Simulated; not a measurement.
# B4Pd4Ir4, a composed functional: a self-consistent calculation at fixed positions

Program: an electronic-structure code (development build), plane waves with its own PAW datasets. The cell is strained, with displaced atoms. It was generated, and needn't be a real material.

## Input

Lengths are in Å, energies in eV and positions fractional. Keys for the starting density, mixing and convergence are left out.

```yaml
crystal:
  lattice:
    - [0.190148, 4.305209, 3.093824]
    - [0.088307, -4.38974, 3.205804]
    - [5.002075, 0.101082, -2.936777]
  atoms:
    - { symbol: B, position: [0.706911, 0.343363, 0.979788] }
    - { symbol: B, position: [0.357589, 0.718506, 0.047625] }
    - { symbol: B, position: [0.475678, 0.614836, 0.538452] }
    - { symbol: B, position: [0.064323, 0.929587, 0.456676] }
    - { symbol: Pd, position: [0.849585, 0.552356, 0.716852] }
    - { symbol: Pd, position: [0.79322, 0.131356, 0.255837] }
    - { symbol: Pd, position: [0.887042, 0.055474, 0.766222] }
    - { symbol: Pd, position: [0.295963, 0.095495, 0.232162] }
    - { symbol: Ir, position: [0.669512, 0.64018, 0.260423] }
    - { symbol: Ir, position: [0.32279, 0.338851, 0.689188] }
    - { symbol: Ir, position: [0.141939, 0.590183, 0.246774] }
    - { symbol: Ir, position: [0.382205, 0.904007, 0.797844] }
kpoints:
  mp_grid: { grid: [4, 4, 4], shift: [0.0, 0.0, 0.0] }
magnetization:
  spin_polarized: false
scf:
  occupations: { method: methfessel_paxton, width: 0.0609 }
  lower_state_search: "off"
hamiltonian:
  pseudopotentials: { kind: paw }
  xc: { exchange: r2scan, correlation: pbe }
basis:
  ecutwfc: 500
```

## Result

- Free energy: -76355.6387 eV per cell, -6362.9699 eV per atom (its zero depends on the PAW datasets)
- Energy extrapolated to zero smearing: -76355.6386 eV per cell
- Valence electrons: 152
- k-points at the start of the run: 36
- Spin: not polarised

Electrons near each atom are the smooth valence density's integral over a sphere (radii in Å: B 1.15, Pd 1.40, Ir 1.40). The spheres may overlap, only waves up to 11 Å⁻¹ are summed, and the values aren't ionic charges.

| Atom | Electrons |
|---|---|
| B 1 | 3.31 |
| B 2 | 3.65 |
| B 3 | 3.55 |
| B 4 | 3.63 |
| Pd 5 | 17.57 |
| Pd 6 | 17.72 |
| Pd 7 | 17.64 |
| Pd 8 | 17.72 |
| Ir 9 | 16.75 |
| Ir 10 | 16.54 |
| Ir 11 | 16.69 |
| Ir 12 | 16.53 |

Long-wave Fourier components of the smooth valence density, as its integral over the cell times exp(-iG·r), in electrons:

| h k l | d, Å | Re | Im |
|---|---|---|---|
| 0 0 1 | 5.126 | -2.14 | -2.33 |
| 0 1 0 | 4.715 | 5.08 | -3.12 |
| 1 0 0 | 4.668 | 3.72 | 1.22 |
| 0 1 -1 | 4.508 | 6.99 | 1.27 |
| 1 0 -1 | 4.371 | -1.80 | -3.57 |
| 1 -1 0 | 4.345 | 0.23 | -1.32 |
| 1 -1 1 | 3.356 | -8.74 | 6.08 |
| 1 -1 -1 | 3.275 | -11.3 | -3.63 |
| 1 1 -1 | 3.140 | 0.57 | -2.51 |
| 1 0 1 | 2.942 | -3.76 | 1.44 |
| 0 1 1 | 2.925 | 8.56 | 1.20 |
| 1 1 0 | 2.787 | -4.26 | -6.43 |
| 0 1 -2 | 2.778 | 0.00 | -8.10 |
| 1 0 -2 | 2.722 | -2.58 | -4.96 |

This state isn't known to be the ground state.
